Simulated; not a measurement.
# Zr2S2, a composed functional: a self-consistent calculation at fixed positions

Program: an electronic-structure code (development build), plane waves with its own PAW datasets. The cell is disordered. It was generated, and needn't be a real material.

## Input

Lengths are in Å, energies in eV and positions fractional. Keys for the starting density, mixing and convergence are left out.

```yaml
crystal:
  lattice:
    - [4.478956, -0.175745, 0.607418]
    - [0.345013, 4.471065, -1.252576]
    - [-0.651644, -0.040015, 3.984899]
  atoms:
    - { symbol: Zr, position: [0.373866, 0.732552, 0.025211] }
    - { symbol: Zr, position: [0.890567, 0.937588, 0.541867] }
    - { symbol: S, position: [0.396608, 0.266931, 0.471645] }
    - { symbol: S, position: [0.866252, 0.495645, 0.807869] }
kpoints:
  mp_grid: { grid: [4, 4, 5], shift: [0.5, 0.5, 0.5] }
magnetization:
  spin_polarized: false
scf:
  occupations: { method: fermi_dirac, width: 0.0156 }
  lower_state_search: "off"
hamiltonian:
  pseudopotentials: { kind: paw }
  xc: { exchange: r2scan, correlation: pbe }
basis:
  ecutwfc: 500
```

## Result

- Free energy: -10203.8179 eV per cell, -2550.9545 eV per atom (its zero depends on the PAW datasets)
- Energy extrapolated to zero smearing: -10203.8163 eV per cell
- Valence electrons: 36
- k-points at the start of the run: 40
- Spin: not polarised

Electrons near each atom are the smooth valence density's integral over a sphere (radii in Å: Zr 1.40, S 1.32). The spheres may overlap, only waves up to 11 Å⁻¹ are summed, and the values aren't ionic charges.

| Atom | Electrons |
|---|---|
| Zr 1 | 10.11 |
| Zr 2 | 10.07 |
| S 3 | 5.46 |
| S 4 | 5.65 |

Long-wave Fourier components of the smooth valence density, as its integral over the cell times exp(-iG·r), in electrons:

| h k l | d, Å | Re | Im |
|---|---|---|---|
| 1 0 0 | 4.522 | 0.08 | -0.09 |
| 0 1 0 | 4.460 | 2.24 | 7.34 |
| 0 0 1 | 3.867 | -2.16 | 3.55 |
| 0 1 -1 | 3.453 | -7.59 | 8.55 |
| 1 -1 0 | 3.188 | 2.00 | 2.44 |
| 1 1 0 | 3.162 | 4.48 | 1.86 |
| 1 0 -1 | 2.980 | -1.96 | -9.24 |
| 1 0 1 | 2.899 | -9.14 | -1.56 |
| 1 1 -1 | 2.770 | 2.18 | -9.19 |
| 1 -1 1 | 2.720 | -8.65 | 3.69 |
| 0 1 1 | 2.578 | -5.51 | 4.28 |
| 1 -1 -1 | 2.263 | -8.23 | 2.08 |
| 2 0 0 | 2.261 | 0.91 | 10.2 |
| 0 2 0 | 2.230 | -1.18 | 2.11 |

This state isn't known to be the ground state.
